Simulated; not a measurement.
# Mg4Pt2Si2, r2SCAN: a self-consistent calculation at fixed positions

Program: an electronic-structure code (development build), plane waves with its own PAW datasets. The cell is a slab in vacuum. It was generated, and needn't be a real material.

## Input

Lengths are in Å, energies in eV and positions fractional. Keys for the starting density, mixing and convergence are left out.

```yaml
crystal:
  lattice:
    - [4.238636, 0.0, 0.0]
    - [0.014494, -8.496982, 0.0]
    - [0.0, 0.0, 19.53662404]
  atoms:
    - { symbol: Mg, position: [0.576382, 0.574965, 0.49742354] }
    - { symbol: Mg, position: [0.095876, 0.08211, 0.55662236] }
    - { symbol: Mg, position: [0.603014, 0.921247, 0.50242404] }
    - { symbol: Mg, position: [0.085937, 0.425259, 0.56416541] }
    - { symbol: Pt, position: [0.552913, 0.234111, 0.49698008] }
    - { symbol: Pt, position: [0.084136, 0.749931, 0.56491971] }
    - { symbol: Si, position: [0.083077, 0.239159, 0.43508029] }
    - { symbol: Si, position: [0.082362, 0.755214, 0.44113333] }
kpoints:
  mp_grid: { grid: [4, 2, 1], shift: [0.5, 0.0, 0.0] }
magnetization:
  spin_polarized: false
scf:
  occupations: { method: gaussian, width: 0.0121 }
  lower_state_search: "off"
hamiltonian:
  pseudopotentials: { kind: paw }
  xc: r2scan
efield:
  axis: 3
  dipole_correction: true
basis:
  ecutwfc: 500
```

## Result

- Free energy: -34055.1768 eV per cell, -4256.8971 eV per atom (its zero depends on the PAW datasets)
- Energy extrapolated to zero smearing: -34055.1768 eV per cell
- Valence electrons: 84
- k-points at the start of the run: 4
- Spin: not polarised

Electrons near each atom are the smooth valence density's integral over a sphere (radii in Å: Mg 1.40, Pt 1.40, Si 1.40). The spheres may overlap, only waves up to 11 Å⁻¹ are summed, and the values aren't ionic charges.

| Atom | Electrons |
|---|---|
| Mg 1 | 8.94 |
| Mg 2 | 9.05 |
| Mg 3 | 9.06 |
| Mg 4 | 8.90 |
| Pt 5 | 17.12 |
| Pt 6 | 16.99 |
| Si 7 | 3.14 |
| Si 8 | 3.07 |

Long-wave Fourier components of the smooth valence density, as its integral over the cell times exp(-iG·r), in electrons:

| h k l | d, Å | Re | Im |
|---|---|---|---|
| 0 0 1 | 19.537 | -79.4 | 11.0 |
| 0 0 2 | 9.768 | 66.8 | -19.9 |
| 0 1 0 | 8.497 | 1.72 | -0.03 |
| 0 1 1 | 7.792 | -5.69 | 0.38 |
| 0 1 -1 | 7.792 | 2.03 | 1.11 |
| 0 0 3 | 6.512 | -49.7 | 25.0 |
| 0 1 2 | 6.411 | 8.80 | -2.16 |
| 0 1 -2 | 6.411 | -4.58 | -3.15 |
| 0 1 3 | 5.169 | -10.3 | 4.84 |
| 0 1 -3 | 5.169 | 5.40 | 5.36 |
| 0 0 4 | 4.884 | 32.0 | -25.8 |
| 0 2 0 | 4.248 | -13.6 | -3.15 |
| 1 0 0 | 4.239 | 2.09 | -4.50 |
| 0 1 4 | 4.234 | 9.91 | -7.61 |

This state isn't known to be the ground state.
